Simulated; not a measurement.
# Ba3Er4O9, a composed functional: a self-consistent calculation at fixed positions

Program: an electronic-structure code (development build), plane waves with its own PAW datasets. The cell is strained, with displaced atoms. It was generated, and needn't be a real material.

## Input

Lengths are in Å, energies in eV and positions fractional. Keys for the starting density, mixing and convergence are left out.

```yaml
crystal:
  lattice:
    - [3.02288, 5.232812, 0.026997]
    - [-3.151459, 5.307047, 0.121255]
    - [-0.086602, -3.395723, 8.183961]
  atoms:
    - { symbol: Ba, position: [0.969764, 0.994621, 0.989329] }
    - { symbol: Ba, position: [0.180483, 0.15168, 0.474661] }
    - { symbol: Ba, position: [0.587944, 0.579802, 0.735638] }
    - { symbol: Er, position: [0.433599, 0.417081, 0.286939] }
    - { symbol: Er, position: [0.857856, 0.841309, 0.579626] }
    - { symbol: Er, position: [0.737686, 0.738896, 0.227431] }
    - { symbol: Er, position: [0.274112, 0.311593, 0.906516] }
    - { symbol: O, position: [0.148369, 0.009004, 0.7532] }
    - { symbol: O, position: [0.561947, 0.151305, 0.729524] }
    - { symbol: O, position: [0.000766, 0.591789, 0.745683] }
    - { symbol: O, position: [0.148403, 0.589946, 0.411944] }
    - { symbol: O, position: [0.726068, 0.145606, 0.416757] }
    - { symbol: O, position: [0.557892, 0.73707, 0.40273] }
    - { symbol: O, position: [0.025711, 0.427465, 0.082298] }
    - { symbol: O, position: [0.607542, 0.034411, 0.07346] }
    - { symbol: O, position: [0.454968, 0.602851, 0.098858] }
kpoints:
  mp_grid: { grid: [4, 4, 3], shift: [0.5, 0.0, 0.5] }
magnetization:
  spin_polarized: false
scf:
  occupations: { method: gaussian, width: 0.1774 }
  lower_state_search: "off"
hamiltonian:
  pseudopotentials: { kind: paw }
  xc: { exchange: { pbe: 0.28, slater: 0.72 }, correlation: pbe }
basis:
  ecutwfc: 420
```

## Result

- Free energy: -69813.1458 eV per cell, -4363.3216 eV per atom (its zero depends on the PAW datasets)
- Energy extrapolated to zero smearing: -69812.4560 eV per cell
- Valence electrons: 172
- k-points at the start of the run: 24
- Spin: not polarised

Electrons near each atom are the smooth valence density's integral over a sphere (radii in Å: Ba 1.40, Er 1.40, O 0.95). The spheres may overlap, only waves up to 11 Å⁻¹ are summed, and the values aren't ionic charges.

| Atom | Electrons |
|---|---|
| Ba 1 | 7.45 |
| Ba 2 | 7.40 |
| Ba 3 | 7.37 |
| Er 4 | 20.40 |
| Er 5 | 20.29 |
| Er 6 | 20.28 |
| Er 7 | 20.16 |
| O 8 | 5.56 |
| O 9 | 5.56 |
| O 10 | 5.65 |
| O 11 | 5.64 |
| O 12 | 5.62 |
| O 13 | 5.66 |
| O 14 | 5.57 |
| O 15 | 5.58 |
| O 16 | 5.58 |

Long-wave Fourier components of the smooth valence density, as its integral over the cell times exp(-iG·r), in electrons:

| h k l | d, Å | Re | Im |
|---|---|---|---|
| 0 0 1 | 8.228 | -3.89 | -12.1 |
| 0 1 0 | 5.302 | -11.2 | 7.72 |
| 1 0 0 | 5.142 | -9.08 | 7.50 |
| 1 1 -1 | 5.122 | -9.73 | -5.13 |
| 1 1 0 | 4.894 | -27.0 | 37.9 |
| 1 0 -1 | 4.869 | -19.2 | -42.4 |
| 0 1 -1 | 4.860 | -21.4 | -40.6 |
| 0 1 1 | 4.140 | 2.27 | -1.07 |
| 0 0 2 | 4.114 | -11.8 | 4.72 |
| 1 0 1 | 3.984 | 7.97 | 5.05 |
| 1 1 -2 | 3.952 | 1.80 | -0.45 |
| 1 1 1 | 3.653 | -9.29 | -10.9 |
| 1 0 -2 | 3.625 | -9.42 | 3.01 |
| 0 1 -2 | 3.566 | -7.98 | 4.11 |

This state isn't known to be the ground state.
